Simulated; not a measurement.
# Ga3Sn3Mn3, a composed functional: a self-consistent calculation at fixed positions

Program: an electronic-structure code (development build), plane waves with its own PAW datasets. The cell is a known structure type with other elements put in, then strained and with its atoms displaced. It was generated, and needn't be a real material.

## Input

Lengths are in Å, energies in eV and positions fractional. Keys for the starting density, mixing and convergence are left out.

```yaml
crystal:
  lattice:
    - [3.521114, 6.112055, 0.032559]
    - [-3.42312, 6.055477, 0.019225]
    - [0.008124, 0.018214, 4.309456]
  atoms:
    - { symbol: Ga, position: [0.244144, 0.730789, 0.896971] }
    - { symbol: Ga, position: [0.757991, 0.986637, 0.956251] }
    - { symbol: Ga, position: [0.015534, 0.165288, 0.981749] }
    - { symbol: Sn, position: [0.57171, 0.416837, 0.529803] }
    - { symbol: Sn, position: [0.405212, 0.044894, 0.514431] }
    - { symbol: Sn, position: [0.008351, 0.543917, 0.505902] }
    - { symbol: Mn, position: [0.027196, 0.996149, 0.538751] }
    - { symbol: Mn, position: [0.340973, 0.324766, 0.979772] }
    - { symbol: Mn, position: [0.63471, 0.685748, 0.978264] }
kpoints:
  mp_grid: { grid: [3, 3, 4], shift: [0.0, 0.0, 0.0] }
magnetization:
  spin_polarized: false
scf:
  occupations: { method: fermi_dirac }
  lower_state_search: "off"
hamiltonian:
  pseudopotentials: { kind: paw }
  xc: { exchange: { b88: 0.52, rpbe: 0.48 }, correlation: pbe }
basis:
  ecutwfc: 420
```

## Result

- Free energy: -41196.5482 eV per cell, -4577.3942 eV per atom (its zero depends on the PAW datasets)
- Energy extrapolated to zero smearing: -41196.2958 eV per cell
- Valence electrons: 126
- k-points at the start of the run: 19
- Spin: not polarised

Electrons near each atom are the smooth valence density's integral over a sphere (radii in Å: Ga 1.40, Sn 1.40, Mn 1.40). The spheres may overlap, only waves up to 11 Å⁻¹ are summed, and the values aren't ionic charges.

| Atom | Electrons |
|---|---|
| Ga 1 | 12.23 |
| Ga 2 | 11.97 |
| Ga 3 | 12.18 |
| Sn 4 | 12.16 |
| Sn 5 | 12.21 |
| Sn 6 | 12.10 |
| Mn 7 | 14.62 |
| Mn 8 | 14.38 |
| Mn 9 | 14.13 |

Long-wave Fourier components of the smooth valence density, as its integral over the cell times exp(-iG·r), in electrons:

| h k l | d, Å | Re | Im |
|---|---|---|---|
| 1 1 0 | 6.083 | 6.08 | 1.42 |
| 1 0 0 | 6.073 | 0.97 | -6.86 |
| 0 1 0 | 5.989 | 7.89 | -2.82 |
| 0 0 1 | 4.309 | 10.8 | 20.2 |
| 1 1 1 | 3.530 | -3.52 | 10.6 |
| 1 0 1 | 3.527 | -3.79 | 3.69 |
| 2 1 0 | 3.527 | 17.0 | -5.60 |
| 1 1 -1 | 3.502 | 0.46 | -5.92 |
| 1 0 -1 | 3.502 | -11.1 | 2.59 |
| 0 1 1 | 3.499 | -3.66 | 7.80 |
| 0 1 -1 | 3.496 | 5.06 | 1.68 |
| 1 2 0 | 3.477 | 15.3 | -0.81 |
| 1 -1 0 | 3.472 | 20.8 | 2.01 |
| 2 2 0 | 3.042 | 13.3 | -7.96 |

This state isn't known to be the ground state.
